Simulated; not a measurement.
# FeCo, PBE: a self-consistent calculation at fixed positions

Program: an electronic-structure code (development build), plane waves with its own PAW datasets. The cell is a known structure type with other elements put in, at an estimated volume. It was generated, and needn't be a real material.

## Input

Lengths are in Å, energies in eV and positions fractional. Keys for the starting density, mixing and convergence are left out.

```yaml
crystal:
  lattice:
    - [2.58231545, 0.0, 0.0]
    - [-1.29115773, 2.23635078, 0.0]
    - [0.0, 0.0, 4.18335103]
  atoms:
    - { symbol: Fe, position: [0.333333333, 0.666666667, 0.25], spin: 3.05, spin_axis: [0.0, 0.0, 1.0] }
    - { symbol: Co, position: [0.666666667, 0.333333333, 0.75], spin: 2.29, spin_axis: [0.86603, 0.0, -0.5] }
kpoints:
  mp_grid: { grid: [8, 8, 4], shift: [0.0, 0.0, 0.5] }
magnetization:
  noncollinear: true
  spin_orbit: false
scf:
  occupations: { method: fermi_dirac }
hamiltonian:
  pseudopotentials: { kind: paw }
  xc: pbe
basis:
  ecutwfc: 420
```

## Result

The moments were held by a constraint that the input above leaves out: spin_locking {"lock_directions": true}.

- Free energy: -9606.2063 eV per cell, -4803.1032 eV per atom (its zero depends on the PAW datasets)
- Energy extrapolated to zero smearing: -9606.1428 eV per cell
- Valence electrons: 33
- k-points at the start of the run: 20
- Spin: spinor wavefunctions
- Total spin moment of the cell: about (1.1, 0.0, 1.7) μB

Electrons near each atom are the smooth valence density's integral over a sphere (radii in Å: Fe 1.40, Co 1.39). The spheres may overlap, only waves up to 11 Å⁻¹ are summed, and the values aren't ionic charges. The spin moments are the program's own, under a smooth weight round each atom that overlaps its neighbours', so an atom can show some of a neighbour's spin and they needn't add up to the total.

| Atom | Electrons | Spin moment (x, y, z), μB |
|---|---|---|
| Fe 1 | 15.81 | 0.00, 0.00, 2.24 |
| Co 2 | 16.79 | 1.07, 0.00, -0.60 |

Long-wave Fourier components of the smooth valence density, as its integral over the cell times exp(-iG·r), in electrons:

| h k l | d, Å | Re | Im |
|---|---|---|---|
| 0 0 1 | 4.183 | 0.00 | 1.11 |
| 1 0 0 | 2.236 | -9.82 | 1.02 |
| 1 -1 0 | 2.236 | -9.82 | -1.02 |
| 0 1 0 | 2.236 | -9.82 | -1.02 |
| 0 0 2 | 2.092 | -18.6 | 0.00 |
| 1 0 1 | 1.972 | -15.3 | -0.58 |
| 1 0 -1 | 1.972 | 15.3 | 0.58 |
| 1 -1 1 | 1.972 | 15.3 | -0.58 |
| 1 -1 -1 | 1.972 | -15.3 | 0.58 |
| 0 1 1 | 1.972 | 15.3 | -0.58 |
| 0 1 -1 | 1.972 | -15.3 | 0.58 |
| 1 0 2 | 1.528 | 6.68 | -0.97 |
| 1 0 -2 | 1.528 | 6.68 | -0.97 |
| 1 -1 2 | 1.528 | 6.68 | 0.97 |
